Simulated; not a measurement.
# TiOs, PBE: a self-consistent calculation at fixed positions

Program: an electronic-structure code (development build), plane waves with its own PAW datasets. The cell matches entry 1537945 of the Crystallography Open Database, at 1.003 times its volume per atom.

## Input

Lengths are in Å, energies in eV and positions fractional. Keys for the starting density, mixing and convergence are left out.

```yaml
crystal:
  lattice:
    - [3.082657, 0.0, 0.0]
    - [0.0, 3.082657, 0.0]
    - [0.0, 0.0, 3.082657]
  atoms:
    - { symbol: Ti, position: [0.5, 0.5, 0.5] }
    - { symbol: Os, position: [0.0, 0.0, 0.0] }
kpoints:
  mp_grid: { grid: [6, 6, 6], shift: [0.5, 0.5, 0.5] }
magnetization:
  spin_polarized: false
scf:
  occupations: { method: fermi_dirac }
  lower_state_search: "off"
hamiltonian:
  pseudopotentials: { kind: paw }
  xc: pbe
basis:
  ecutwfc: 420
```

## Result

- Free energy: -13885.6120 eV per cell, -6942.8060 eV per atom (its zero depends on the PAW datasets)
- Energy extrapolated to zero smearing: -13885.6024 eV per cell
- Valence electrons: 28
- k-points at the start of the run: 10
- Spin: not polarised

Electrons near each atom are the smooth valence density's integral over a sphere (radii in Å: Ti 1.40, Os 1.40). The spheres may overlap, only waves up to 11 Å⁻¹ are summed, and the values aren't ionic charges.

| Atom | Electrons |
|---|---|
| Ti 1 | 11.34 |
| Os 2 | 14.99 |

Long-wave Fourier components of the smooth valence density, as its integral over the cell times exp(-iG·r), in electrons:

| h k l | d, Å | Re | Im |
|---|---|---|---|
| 0 0 1 | 3.083 | 1.88 | 0.00 |
| 0 1 0 | 3.083 | 1.88 | 0.00 |
| 1 0 0 | 3.083 | 1.88 | 0.00 |
| 0 1 1 | 2.180 | 11.2 | 0.00 |
| 0 1 -1 | 2.180 | 11.2 | 0.00 |
| 1 0 1 | 2.180 | 11.2 | 0.00 |
| 1 0 -1 | 2.180 | 11.2 | 0.00 |
| 1 1 0 | 2.180 | 11.2 | 0.00 |
| 1 -1 0 | 2.180 | 11.2 | 0.00 |
| 1 1 1 | 1.780 | -0.09 | 0.00 |
| 1 1 -1 | 1.780 | -0.09 | 0.00 |
| 1 -1 1 | 1.780 | -0.09 | 0.00 |
| 1 -1 -1 | 1.780 | -0.09 | 0.00 |
| 0 0 2 | 1.541 | 5.85 | 0.00 |

This state isn't known to be the ground state.
